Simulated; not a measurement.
# SmO6Ba2Re, r2SCAN: a self-consistent calculation at fixed positions

Program: an electronic-structure code (development build), plane waves with its own PAW datasets. The cell matches entry 1534221 of the Crystallography Open Database, at 1.015 times its volume per atom.

## Input

Lengths are in Å, energies in eV and positions fractional. Keys for the starting density, mixing and convergence are left out.

```yaml
crystal:
  lattice:
    - [0.0, 4.249861, 4.249861]
    - [4.249861, 0.0, 4.249861]
    - [4.249861, 4.249861, 0.0]
  atoms:
    - { symbol: Sm, position: [0.5, 0.5, 0.5] }
    - { symbol: O, position: [0.75, 0.25, 0.25] }
    - { symbol: O, position: [0.25, 0.75, 0.25] }
    - { symbol: O, position: [0.25, 0.75, 0.75] }
    - { symbol: O, position: [0.75, 0.25, 0.75] }
    - { symbol: O, position: [0.25, 0.25, 0.75] }
    - { symbol: O, position: [0.75, 0.75, 0.25] }
    - { symbol: Ba, position: [0.25, 0.25, 0.25] }
    - { symbol: Ba, position: [0.75, 0.75, 0.75] }
    - { symbol: Re, position: [0.0, 0.0, 0.0] }
kpoints:
  mp_grid: { grid: [4, 4, 4], shift: [0.0, 0.0, 0.0] }
magnetization:
  spin_polarized: false
scf:
  occupations: { method: fermi_dirac, width: 0.0142 }
  lower_state_search: standard
hamiltonian:
  pseudopotentials: { kind: paw }
  xc: r2scan
basis:
  ecutwfc: 500
```

## Result

- Free energy: -34484.7501 eV per cell, -3448.4750 eV per atom (its zero depends on the PAW datasets)
- Energy extrapolated to zero smearing: -34484.7428 eV per cell
- Valence electrons: 87
- k-points at the start of the run: 8
- Spin: not polarised

Electrons near each atom are the smooth valence density's integral over a sphere (radii in Å: Sm 1.40, O 0.95, Ba 1.40, Re 1.40). The spheres may overlap, only waves up to 11 Å⁻¹ are summed, and the values aren't ionic charges.

| Atom | Electrons |
|---|---|
| Sm 1 | 14.33 |
| O 2 | 5.69 |
| O 3 | 5.69 |
| O 4 | 5.69 |
| O 5 | 5.69 |
| O 6 | 5.69 |
| O 7 | 5.69 |
| Ba 8 | 7.33 |
| Ba 9 | 7.33 |
| Re 10 | 13.45 |

Long-wave Fourier components of the smooth valence density, as its integral over the cell times exp(-iG·r), in electrons:

| h k l | d, Å | Re | Im |
|---|---|---|---|
| 0 0 1 | 4.907 | -0.74 | 0.00 |
| 0 1 0 | 4.907 | -0.74 | 0.00 |
| 1 0 0 | 4.907 | -0.74 | 0.00 |
| 1 1 1 | 4.907 | -0.74 | 0.00 |
| 0 1 1 | 4.250 | 21.5 | 0.00 |
| 1 0 1 | 4.250 | 21.5 | 0.00 |
| 1 1 0 | 4.250 | 21.5 | 0.00 |
| 0 1 -1 | 3.005 | 14.5 | 0.00 |
| 1 0 -1 | 3.005 | 14.5 | 0.00 |
| 1 1 2 | 3.005 | 14.5 | 0.00 |
| 1 2 1 | 3.005 | 14.5 | 0.00 |
| 1 -1 0 | 3.005 | 14.5 | 0.00 |
| 2 1 1 | 3.005 | 14.5 | 0.00 |
| 0 1 2 | 2.563 | -0.56 | 0.00 |

This state isn't known to be the ground state.
